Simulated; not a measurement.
# FeAlSrGaHSi, r2SCAN: a self-consistent calculation at fixed positions

Program: an electronic-structure code (development build), plane waves with its own PAW datasets. The cell is a stack of two films. It was generated, and needn't be a real material.

## Input

Lengths are in Å, energies in eV and positions fractional. Keys for the starting density, mixing and convergence are left out.

```yaml
crystal:
  lattice:
    - [4.298151, -0.01152, -0.021981]
    - [2.159051, -3.654367, -0.015562]
    - [-0.038929, 0.009347, 7.553144]
  atoms:
    - { symbol: Fe, position: [0.489156, 0.96024, 0.160561] }
    - { symbol: Al, position: [0.202874, 0.577585, 0.05945] }
    - { symbol: Sr, position: [0.439958, 0.850558, 0.762559] }
    - { symbol: Ga, position: [0.085709, 0.493708, 0.471516] }
    - { symbol: H, position: [0.07221, 0.527813, 0.708192] }
    - { symbol: Si, position: [0.733148, 0.218118, 0.383881] }
kpoints:
  mp_grid: { grid: [5, 5, 3], shift: [0.5, 0.5, 0.5] }
magnetization:
  spin_polarized: false
scf:
  occupations: { method: fermi_dirac }
  lower_state_search: "off"
hamiltonian:
  pseudopotentials: { kind: paw }
  xc: r2scan
basis:
  ecutwfc: 500
```

## Result

- Free energy: -13024.3843 eV per cell, -2170.7307 eV per atom (its zero depends on the PAW datasets)
- Energy extrapolated to zero smearing: -13024.3000 eV per cell
- Valence electrons: 47
- k-points at the start of the run: 38
- Spin: not polarised

Electrons near each atom are the smooth valence density's integral over a sphere (radii in Å: Fe 1.40, Al 1.40, Sr 1.40, Ga 1.40, H 0.66, Si 1.40). The spheres may overlap, only waves up to 11 Å⁻¹ are summed, and the values aren't ionic charges.

| Atom | Electrons |
|---|---|
| Fe 1 | 15.48 |
| Al 2 | 2.02 |
| Sr 3 | 8.09 |
| Ga 4 | 12.16 |
| H 5 | 0.67 |
| Si 6 | 3.19 |

Long-wave Fourier components of the smooth valence density, as its integral over the cell times exp(-iG·r), in electrons:

| h k l | d, Å | Re | Im |
|---|---|---|---|
| 0 0 1 | 7.553 | -3.65 | -8.62 |
| 0 0 2 | 3.776 | -1.21 | -6.56 |
| 1 1 0 | 3.712 | -21.2 | -2.71 |
| 1 0 0 | 3.695 | -8.60 | -7.72 |
| 0 1 0 | 3.649 | 4.35 | 6.20 |
| 1 1 -1 | 3.345 | -1.51 | -15.1 |
| 1 0 -1 | 3.329 | -16.2 | -2.02 |
| 1 1 1 | 3.318 | 4.03 | 1.60 |
| 1 0 1 | 3.309 | -13.5 | 7.31 |
| 0 1 -1 | 3.288 | 18.0 | 9.37 |
| 0 1 1 | 3.282 | 12.7 | -2.37 |
| 1 1 -2 | 2.661 | 2.69 | 1.59 |
| 1 0 -2 | 2.651 | 14.3 | -13.2 |
| 1 1 2 | 2.634 | -4.66 | 15.7 |

This state isn't known to be the ground state.
